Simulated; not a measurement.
# Ca4Na2As4, HSE06: a self-consistent calculation at fixed positions

Program: an electronic-structure code (development build), plane waves with its own PAW datasets. The cell is a known structure type with other elements put in, at an estimated volume. It was generated, and needn't be a real material.

## Input

Lengths are in Å, energies in eV and positions fractional. Keys for the starting density, mixing and convergence are left out.

```yaml
crystal:
  lattice:
    - [4.345632, 0.0, 0.0]
    - [2.172816, -8.309235, 0.0]
    - [0.0, 0.0, -7.190333]
  atoms:
    - { symbol: Ca, position: [0.30024, 0.39952, 0.4339] }
    - { symbol: Ca, position: [0.69976, 0.60048, 0.9339] }
    - { symbol: Ca, position: [0.46813, 0.06374, 0.77097] }
    - { symbol: Ca, position: [0.53187, 0.93626, 0.27097] }
    - { symbol: Na, position: [0.09918, 0.80164, 0.60716] }
    - { symbol: Na, position: [0.90082, 0.19836, 0.10716] }
    - { symbol: As, position: [0.06407, 0.87186, 0.98353] }
    - { symbol: As, position: [0.93593, 0.12814, 0.48353] }
    - { symbol: As, position: [0.32003, 0.35994, 0.99999] }
    - { symbol: As, position: [0.67997, 0.64006, 0.49999] }
kpoints:
  mp_grid: { grid: [3, 1, 2], shift: [0, 0, 0] }
magnetization:
  spin_polarized: false
scf:
  occupations: { method: fermi_dirac }
hamiltonian:
  pseudopotentials: { kind: paw }
  xc: hse06
basis:
  ecutwfc: 420
```

## Result

The hybrid ran on the mesh above. Its free energy and density were then corrected to a 4×2×3 mesh, by adding the change that a PBE run showed between the two meshes.

- Free energy: -29680.5137 eV per cell, -2968.0514 eV per atom (its zero depends on the PAW datasets)
- Valence electrons: 118
- k-points at the start of the run: 4
- Spin: not polarised

Electrons near each atom are the smooth valence density's integral over a sphere (radii in Å: Ca 1.40, Na 1.40, As 1.40). The spheres may overlap, only waves up to 11 Å⁻¹ are summed, and the values aren't ionic charges.

| Atom | Electrons |
|---|---|
| Ca 1 | 8.35 |
| Ca 2 | 8.35 |
| Ca 3 | 8.41 |
| Ca 4 | 8.41 |
| Na 5 | 8.53 |
| Na 6 | 8.53 |
| As 7 | 14.06 |
| As 8 | 14.06 |
| As 9 | 14.04 |
| As 10 | 14.04 |

Long-wave Fourier components of the smooth valence density, as its integral over the cell times exp(-iG·r), in electrons:

| h k l | d, Å | Re | Im |
|---|---|---|---|
| 0 1 0 | 8.309 | 9.05 | 0.00 |
| 0 1 1 | 5.437 | -9.01 | -5.50 |
| 0 1 -1 | 5.437 | 9.01 | -5.50 |
| 1 0 0 | 4.204 | 6.11 | 0.00 |
| 1 1 0 | 4.204 | 6.10 | 0.00 |
| 0 2 0 | 4.155 | -3.46 | 0.00 |
| 1 0 1 | 3.629 | 3.67 | -12.1 |
| 1 0 -1 | 3.629 | -3.67 | -12.1 |
| 1 1 1 | 3.629 | -3.67 | 12.1 |
| 1 1 -1 | 3.629 | 3.67 | 12.1 |
| 0 2 1 | 3.597 | 6.31 | 25.6 |
| 0 2 -1 | 3.597 | -6.31 | 25.6 |
| 0 0 2 | 3.595 | 44.1 | 3.56 |
| 1 2 0 | 3.419 | 24.7 | 0.00 |

This state isn't known to be the ground state.
